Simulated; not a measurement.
# Co2B2Nb2, PBE: a self-consistent calculation at fixed positions

Program: an electronic-structure code (development build), plane waves with its own PAW datasets. The cell is a known structure type with other elements put in, then strained and with its atoms displaced. It was generated, and needn't be a real material.

## Input

Lengths are in Å, energies in eV and positions fractional. Keys for the starting density, mixing and convergence are left out.

```yaml
crystal:
  lattice:
    - [3.261641, -0.037097, 0.01583]
    - [1.707159, -6.561986, -0.006581]
    - [-0.015089, -0.006715, -3.128004]
  atoms:
    - { symbol: Co, position: [0.319154, 0.388124, 0.73578], spin: 3, spin_axis: [0.23721, -0.81718, -0.52531] }
    - { symbol: Co, position: [0.774251, 0.597301, 0.215556], spin: 3, spin_axis: [0.23626, -0.43738, 0.86769] }
    - { symbol: B, position: [0.437134, 0.086566, 0.756125] }
    - { symbol: B, position: [0.538654, 0.896246, 0.245634] }
    - { symbol: Nb, position: [0.065687, 0.806276, 0.760173], spin: 1, spin_axis: [-0.42219, -0.81003, -0.40695] }
    - { symbol: Nb, position: [0.895548, 0.190951, 0.229248], spin: 1, spin_axis: [-0.90609, -0.07852, -0.41573] }
kpoints:
  mp_grid: { grid: [6, 3, 6], shift: [0.0, 0.5, 0.5] }
magnetization:
  noncollinear: true
  spin_orbit: false
scf:
  occupations: { method: fermi_dirac, width: 0.0183 }
hamiltonian:
  pseudopotentials: { kind: paw }
  xc: pbe
basis:
  ecutwfc: 420
```

## Result

- Free energy: -19670.5796 eV per cell, -3278.4299 eV per atom (its zero depends on the PAW datasets)
- Energy extrapolated to zero smearing: -19670.5776 eV per cell
- Valence electrons: 66
- k-points at the start of the run: 108
- Spin: spinor wavefunctions
- Total spin moment of the cell: about (0.5, -1.2, 0.3) μB

Electrons near each atom are the smooth valence density's integral over a sphere (radii in Å: Co 1.39, B 1.15, Nb 1.40). The spheres may overlap, only waves up to 11 Å⁻¹ are summed, and the values aren't ionic charges. The spin moments are the program's own, under a smooth weight round each atom that overlaps its neighbours', so an atom can show some of a neighbour's spin and they needn't add up to the total.

| Atom | Electrons | Spin moment (x, y, z), μB |
|---|---|---|
| Co 1 | 17.11 | 0.25, -0.77, -0.34 |
| Co 2 | 17.14 | 0.23, -0.43, 0.68 |
| B 3 | 3.26 | 0.01, -0.03, -0.01 |
| B 4 | 3.28 | 0.01, -0.02, 0.02 |
| Nb 5 | 11.77 | -0.01, 0.02, -0.02 |
| Nb 6 | 11.72 | -0.01, 0.02, 0.00 |

Long-wave Fourier components of the smooth valence density, as its integral over the cell times exp(-iG·r), in electrons:

| h k l | d, Å | Re | Im |
|---|---|---|---|
| 0 1 0 | 6.542 | -12.9 | -0.85 |
| 0 2 0 | 3.271 | -3.42 | 0.54 |
| 1 1 0 | 3.181 | -4.15 | 4.26 |
| 1 0 0 | 3.147 | 5.94 | 2.35 |
| 0 0 1 | 3.128 | 3.14 | 0.31 |
| 0 1 1 | 2.827 | 3.65 | 2.31 |
| 0 1 -1 | 2.817 | -5.26 | 1.34 |
| 1 2 0 | 2.641 | 16.3 | -5.11 |
| 1 -1 0 | 2.583 | 12.5 | -5.79 |
| 0 2 1 | 2.266 | -24.7 | -5.05 |
| 0 2 -1 | 2.256 | 24.6 | -1.53 |
| 1 1 -1 | 2.240 | 22.7 | -6.15 |
| 1 0 -1 | 2.230 | -23.0 | 8.59 |
| 1 1 1 | 2.221 | -23.8 | 0.93 |

This state isn't known to be the ground state.
